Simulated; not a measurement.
# S4Cu2Sc2, a composed functional: a self-consistent calculation at fixed positions

Program: an electronic-structure code (development build), plane waves with its own PAW datasets. The cell is strained, with displaced atoms. It was generated, and needn't be a real material.

## Input

Lengths are in Å, energies in eV and positions fractional. Keys for the starting density, mixing and convergence are left out.

```yaml
crystal:
  lattice:
    - [5.734271, 3.314964, 0.005408]
    - [-1.792735, 3.10939, 0.008932]
    - [-0.002878, 0.015185, 6.307301]
  atoms:
    - { symbol: S, position: [0.175568, 0.518163, 0.778718] }
    - { symbol: S, position: [0.659109, 0.956077, 0.810219] }
    - { symbol: S, position: [0.332701, 0.064874, 0.252289] }
    - { symbol: S, position: [0.816297, 0.489426, 0.233972] }
    - { symbol: Cu, position: [0.180054, 0.49082, 0.398408] }
    - { symbol: Cu, position: [0.671642, 0.003675, 0.405982] }
    - { symbol: Sc, position: [0.01108, 0.989127, 0.9848] }
    - { symbol: Sc, position: [0.507887, 0.419465, 0.002105] }
kpoints:
  mp_grid: { grid: [2, 4, 2], shift: [0, 0, 0] }
magnetization:
  spin_polarized: false
scf:
  occupations: { method: fermi_dirac }
hamiltonian:
  pseudopotentials: { kind: paw }
  xc:
    exchange: pbe
    correlation: pbe
    exx: [{ coeff: 0.219, omega: 1.033 }, { coeff: 0.058 }]
basis:
  ecutwfc: 420
```

## Result

The hybrid ran on the mesh above. Its free energy and density were then corrected to a 3×5×3 mesh, by adding the change that a PBE run showed between the two meshes.

- Free energy: -21140.1779 eV per cell, -2642.5222 eV per atom (its zero depends on the PAW datasets)
- Valence electrons: 84
- k-points at the start of the run: 12
- Spin: not polarised

Electrons near each atom are the smooth valence density's integral over a sphere (radii in Å: S 1.32, Cu 1.40, Sc 1.40). The spheres may overlap, only waves up to 11 Å⁻¹ are summed, and the values aren't ionic charges.

| Atom | Electrons |
|---|---|
| S 1 | 5.47 |
| S 2 | 5.53 |
| S 3 | 5.71 |
| S 4 | 5.53 |
| Cu 5 | 18.73 |
| Cu 6 | 18.54 |
| Sc 7 | 9.54 |
| Sc 8 | 9.87 |

Long-wave Fourier components of the smooth valence density, as the integral over the cell of the density times exp(-iG·r), in electrons:

| h k l | d, Å | Re | Im |
|---|---|---|---|
| 1 0 0 | 6.623 | -1.83 | -0.62 |
| 0 0 1 | 6.307 | -7.11 | -20.0 |
| 1 0 1 | 4.571 | 0.30 | 2.07 |
| 1 0 -1 | 4.564 | 0.60 | -0.36 |
| 0 1 0 | 3.589 | 0.49 | -4.61 |
| 2 0 0 | 3.312 | -11.5 | -26.4 |
| 1 1 0 | 3.157 | -8.01 | 29.5 |
| 1 -1 0 | 3.154 | -5.01 | 22.2 |
| 0 0 2 | 3.154 | 12.4 | 31.7 |
| 0 1 1 | 3.126 | -2.71 | -0.17 |
| 0 1 -1 | 3.113 | 3.68 | -2.62 |
| 2 0 1 | 2.934 | 20.4 | 27.3 |
| 2 0 -1 | 2.930 | 30.3 | 5.28 |
| 1 0 2 | 2.849 | -0.11 | 1.57 |

This state isn't known to be the ground state.
